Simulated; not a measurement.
# I2Cd4As6, a composed functional: a self-consistent calculation at fixed positions

Program: an electronic-structure code (development build), plane waves with its own PAW datasets. The cell is strained, with displaced atoms. It was generated, and needn't be a real material.

## Input

Lengths are in Å, energies in eV and positions fractional. Keys for the starting density, mixing and convergence are left out.

```yaml
crystal:
  lattice:
    - [4.37316, 4.903829, 0.073168]
    - [4.148724, -4.706482, -0.003657]
    - [1.420167, -0.028201, -8.077034]
  atoms:
    - { symbol: I, position: [0.61944, 0.879641, 0.968587] }
    - { symbol: I, position: [0.869195, 0.607825, 0.459883] }
    - { symbol: Cd, position: [0.159476, 0.852549, 0.989666] }
    - { symbol: Cd, position: [0.873204, 0.176016, 0.48977] }
    - { symbol: Cd, position: [0.625339, 0.321857, 0.924979] }
    - { symbol: Cd, position: [0.355019, 0.648711, 0.413856] }
    - { symbol: As, position: [0.158176, 0.049702, 0.691705] }
    - { symbol: As, position: [0.09397, 0.168254, 0.184369] }
    - { symbol: As, position: [0.025096, 0.452952, 0.946149] }
    - { symbol: As, position: [0.461124, 0.99182, 0.460299] }
    - { symbol: As, position: [0.417231, 0.315301, 0.260815] }
    - { symbol: As, position: [0.314568, 0.40468, 0.761124] }
kpoints:
  mp_grid: { grid: [3, 3, 3], shift: [0.0, 0.0, 0.0] }
magnetization:
  spin_polarized: false
scf:
  occupations: { method: methfessel_paxton, width: 0.0704 }
  lower_state_search: "off"
hamiltonian:
  pseudopotentials: { kind: paw }
  xc: { exchange: pbe, correlation: pbe }
basis:
  ecutwfc: 420
```

## Result

- Free energy: -77181.6631 eV per cell, -6431.8053 eV per atom (its zero depends on the PAW datasets)
- Energy extrapolated to zero smearing: -77181.6631 eV per cell
- Valence electrons: 204
- k-points at the start of the run: 14
- Spin: not polarised

Electrons near each atom are the smooth valence density's integral over a sphere (radii in Å: I 1.40, Cd 1.40, As 1.40). The spheres may overlap, only waves up to 11 Å⁻¹ are summed, and the values aren't ionic charges.

| Atom | Electrons |
|---|---|
| I 1 | 15.11 |
| I 2 | 15.11 |
| Cd 3 | 18.75 |
| Cd 4 | 18.70 |
| Cd 5 | 18.73 |
| Cd 6 | 18.88 |
| As 7 | 13.97 |
| As 8 | 14.04 |
| As 9 | 14.07 |
| As 10 | 14.13 |
| As 11 | 14.08 |
| As 12 | 14.08 |

Long-wave Fourier components of the smooth valence density, as its integral over the cell times exp(-iG·r), in electrons:

| h k l | d, Å | Re | Im |
|---|---|---|---|
| 0 0 1 | 8.088 | 1.10 | -0.53 |
| 1 0 0 | 6.479 | -0.42 | -26.1 |
| 0 1 0 | 6.175 | 3.07 | -22.9 |
| 1 0 1 | 5.374 | 1.14 | 2.38 |
| 0 1 1 | 5.252 | 1.81 | -2.96 |
| 1 -1 0 | 4.801 | -5.18 | 0.51 |
| 1 0 -1 | 4.789 | 3.68 | -8.35 |
| 0 1 -1 | 4.623 | -3.87 | -2.14 |
| 1 1 0 | 4.199 | 12.2 | -8.11 |
| 1 -1 -1 | 4.156 | -6.25 | -17.6 |
| 1 -1 1 | 4.101 | 8.06 | -20.4 |
| 0 0 2 | 4.044 | 49.8 | 41.2 |
| 1 1 1 | 4.008 | -4.92 | 12.3 |
| 1 0 2 | 3.627 | -2.13 | 11.9 |

This state isn't known to be the ground state.
